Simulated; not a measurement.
# W2Se4, a composed functional: a self-consistent calculation at fixed positions

Program: an electronic-structure code (development build), plane waves with its own PAW datasets. The cell is a slab in vacuum. It was generated, and needn't be a real material.

## Input

Lengths are in Å, energies in eV and positions fractional. Keys for the starting density, mixing and convergence are left out.

```yaml
crystal:
  lattice:
    - [3.330406, 0.0, 0.0]
    - [0.005469, 13.234845, 0.0]
    - [0.0, 0.0, 18.18864693]
  atoms:
    - { symbol: W, position: [0.544057, 0.260873, 0.47828358] }
    - { symbol: W, position: [0.040566, 0.755398, 0.52534892] }
    - { symbol: Se, position: [0.494927, 0.611599, 0.46732448] }
    - { symbol: Se, position: [0.956244, 0.11747, 0.51146196] }
    - { symbol: Se, position: [0.498877, 0.891342, 0.47161078] }
    - { symbol: Se, position: [0.95241, 0.39593, 0.53267552] }
kpoints:
  mp_grid: { grid: [5, 2, 1], shift: [0.0, 0.0, 0.0] }
magnetization:
  spin_polarized: false
scf:
  occupations: { method: fermi_dirac }
  lower_state_search: "off"
hamiltonian:
  pseudopotentials: { kind: paw }
  xc: { exchange: r2scan, correlation: pbesol }
efield:
  axis: 3
  dipole_correction: true
basis:
  ecutwfc: 500
```

## Result

- Free energy: -42750.2166 eV per cell, -7125.0361 eV per atom (its zero depends on the PAW datasets)
- Energy extrapolated to zero smearing: -42750.1663 eV per cell
- Valence electrons: 92
- k-points at the start of the run: 6
- Spin: not polarised

Electrons near each atom are the smooth valence density's integral over a sphere (radii in Å: W 1.40, Se 1.40). The spheres may overlap, only waves up to 11 Å⁻¹ are summed, and the values aren't ionic charges.

| Atom | Electrons |
|---|---|
| W 1 | 12.08 |
| W 2 | 11.94 |
| Se 3 | 14.85 |
| Se 4 | 15.00 |
| Se 5 | 14.93 |
| Se 6 | 14.96 |

Long-wave Fourier components of the smooth valence density, as its integral over the cell times exp(-iG·r), in electrons:

| h k l | d, Å | Re | Im |
|---|---|---|---|
| 0 0 1 | 18.189 | -89.3 | -1.38 |
| 0 1 0 | 13.235 | -1.12 | -0.06 |
| 0 1 1 | 10.702 | 3.49 | -0.97 |
| 0 1 -1 | 10.702 | -1.85 | 1.44 |
| 0 0 2 | 9.094 | 81.9 | 2.59 |
| 0 1 2 | 7.495 | -5.13 | 1.55 |
| 0 1 -2 | 7.495 | 5.21 | -3.00 |
| 0 2 0 | 6.617 | -13.1 | 1.88 |
| 0 2 1 | 6.219 | 10.6 | -2.04 |
| 0 2 -1 | 6.219 | 14.9 | -1.23 |
| 0 0 3 | 6.063 | -70.8 | -3.52 |
| 0 1 3 | 5.512 | 6.03 | -1.65 |
| 0 1 -3 | 5.512 | -8.61 | 4.54 |
| 0 2 2 | 5.351 | -7.69 | 1.71 |

This state isn't known to be the ground state.
